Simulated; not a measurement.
# Ge2Ce2Co2, PBE: a self-consistent calculation at fixed positions

Program: an electronic-structure code (development build), plane waves with its own PAW datasets. The cell is a known structure type with other elements put in, then strained and with its atoms displaced. It was generated, and needn't be a real material.

## Input

Lengths are in Å, energies in eV and positions fractional. Keys for the starting density, mixing and convergence are left out.

```yaml
crystal:
  lattice:
    - [4.118119, -0.000124, 0.00516]
    - [-0.000124, 4.118663, 0.000333]
    - [0.008456, 0.000545, 6.761478]
  atoms:
    - { symbol: Ge, position: [0.066714, 0.491756, 0.791925] }
    - { symbol: Ge, position: [0.451808, 0.027097, 0.1655] }
    - { symbol: Ce, position: [0.950056, 0.498923, 0.306421] }
    - { symbol: Ce, position: [0.543708, 0.959931, 0.707322] }
    - { symbol: Co, position: [0.95873, 0.053089, 0.043106] }
    - { symbol: Co, position: [0.493128, 0.49558, 0.009717] }
kpoints:
  mp_grid: { grid: [5, 5, 3], shift: [0.5, 0.0, 0.5] }
magnetization:
  spin_polarized: false
scf:
  occupations: { method: fermi_dirac }
  lower_state_search: "off"
hamiltonian:
  pseudopotentials: { kind: paw }
  xc: pbe
basis:
  ecutwfc: 420
```

## Result

- Free energy: -31995.7643 eV per cell, -5332.6274 eV per atom (its zero depends on the PAW datasets)
- Energy extrapolated to zero smearing: -31995.5518 eV per cell
- Valence electrons: 86
- k-points at the start of the run: 38
- Spin: not polarised

Electrons near each atom are the smooth valence density's integral over a sphere (radii in Å: Ge 1.40, Ce 1.40, Co 1.39). The spheres may overlap, only waves up to 11 Å⁻¹ are summed, and the values aren't ionic charges.

| Atom | Electrons |
|---|---|
| Ge 1 | 13.19 |
| Ge 2 | 13.60 |
| Ce 3 | 9.52 |
| Ce 4 | 9.44 |
| Co 5 | 17.15 |
| Co 6 | 17.10 |

Long-wave Fourier components of the smooth valence density, as its integral over the cell times exp(-iG·r), in electrons:

| h k l | d, Å | Re | Im |
|---|---|---|---|
| 0 0 1 | 6.761 | 35.2 | -3.65 |
| 0 1 0 | 4.119 | -1.18 | -5.95 |
| 1 0 0 | 4.118 | -0.97 | -0.87 |
| 1 0 1 | 3.521 | -1.43 | 3.79 |
| 0 1 1 | 3.518 | -1.86 | -17.0 |
| 0 1 -1 | 3.517 | 5.56 | 4.82 |
| 1 0 -1 | 3.513 | -6.46 | -5.61 |
| 0 0 2 | 3.381 | 1.48 | -11.7 |
| 1 -1 0 | 2.912 | -2.03 | 7.97 |
| 1 1 0 | 2.912 | -1.85 | 0.87 |
| 1 1 1 | 2.676 | 13.2 | -3.93 |
| 1 -1 1 | 2.676 | 8.70 | 1.53 |
| 1 -1 -1 | 2.673 | 25.7 | 9.44 |
| 1 1 -1 | 2.673 | 24.2 | 5.16 |

This state isn't known to be the ground state.
